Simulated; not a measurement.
# Pt3In3Gd3, a composed functional +U: a self-consistent calculation at fixed positions

Program: an electronic-structure code (development build), plane waves with its own PAW datasets. The cell matches entry 1523607 of the Crystallography Open Database, at 0.979 times its volume per atom.

## Input

Lengths are in Å, energies in eV and positions fractional. Keys for the starting density, mixing and convergence are left out.

```yaml
crystal:
  lattice:
    - [3.759945, 6.512415, 0.0]
    - [-3.759945, 6.512415, 0.0]
    - [0.0, 0.0, 3.88953]
  atoms:
    - { symbol: Pt, position: [0.0, 0.0, 0.5] }
    - { symbol: In, position: [0.245, 0.755, 0.0] }
    - { symbol: In, position: [0.755, 0.0, 0.0] }
    - { symbol: In, position: [0.0, 0.245, 0.0] }
    - { symbol: Gd, position: [0.585, 0.415, 0.5] }
    - { symbol: Gd, position: [0.415, 0.0, 0.5] }
    - { symbol: Gd, position: [0.0, 0.585, 0.5] }
    - { symbol: Pt, position: [0.3333, 0.3334, 0.0] }
    - { symbol: Pt, position: [0.6667, 0.6666, 0.0] }
kpoints:
  mp_grid: { grid: [3, 3, 5], shift: [0.0, 0.0, 0.5] }
magnetization:
  spin_polarized: false
scf:
  occupations: { method: fermi_dirac, width: 0.0842 }
hamiltonian:
  pseudopotentials: { kind: paw }
  xc: { exchange: { pbe: 0.1, rpbe: 0.9 }, correlation: vwn5 }
  hubbard:
    projectors: all-electron-ortho-atomic
    sites: [{ species: Gd, l: f, u_eff: 4.38 }]
basis:
  ecutwfc: 420
```

## Result

- Free energy: -83102.0171 eV per cell, -9233.5575 eV per atom (its zero depends on the PAW datasets)
- Energy extrapolated to zero smearing: -83101.9458 eV per cell
- Valence electrons: 147
- k-points at the start of the run: 12
- Spin: not polarised

Electrons near each atom are the smooth valence density's integral over a sphere (radii in Å: Pt 1.40, In 1.40, Gd 1.40). The spheres may overlap, only waves up to 11 Å⁻¹ are summed, and the values aren't ionic charges.

| Atom | Electrons |
|---|---|
| Pt 1 | 17.28 |
| In 2 | 11.71 |
| In 3 | 11.70 |
| In 4 | 11.71 |
| Gd 5 | 16.06 |
| Gd 6 | 16.06 |
| Gd 7 | 16.06 |
| Pt 8 | 17.15 |
| Pt 9 | 17.15 |

Eigenvalues of the Hubbard occupation matrices (for one spin):

- Gd 5 4f: 0.00 0.00 0.00 0.97 0.97 0.98 0.98
- Gd 6 4f: 0.00 0.00 0.00 0.97 0.97 0.98 0.98
- Gd 7 4f: 0.00 0.00 0.00 0.97 0.97 0.98 0.98

Long-wave Fourier components of the smooth valence density, as its integral over the cell times exp(-iG·r), in electrons:

| h k l | d, Å | Re | Im |
|---|---|---|---|
| 0 1 0 | 6.512 | 0.70 | 0.00 |
| 1 0 0 | 6.512 | 0.72 | 0.00 |
| 1 1 0 | 6.512 | 0.72 | 0.00 |
| 0 0 1 | 3.889 | 2.59 | 0.00 |
| 1 2 0 | 3.760 | 15.1 | -6.31 |
| 1 -1 0 | 3.760 | 15.1 | -6.31 |
| 2 1 0 | 3.760 | 15.1 | 6.31 |
| 0 1 1 | 3.339 | -6.93 | 0.00 |
| 0 1 -1 | 3.339 | -6.93 | 0.00 |
| 1 0 1 | 3.339 | -6.92 | 0.00 |
| 1 0 -1 | 3.339 | -6.92 | 0.00 |
| 1 1 1 | 3.339 | -6.92 | 0.00 |
| 1 1 -1 | 3.339 | -6.92 | 0.00 |
| 0 2 0 | 3.256 | 14.3 | 0.00 |

This state isn't known to be the ground state.
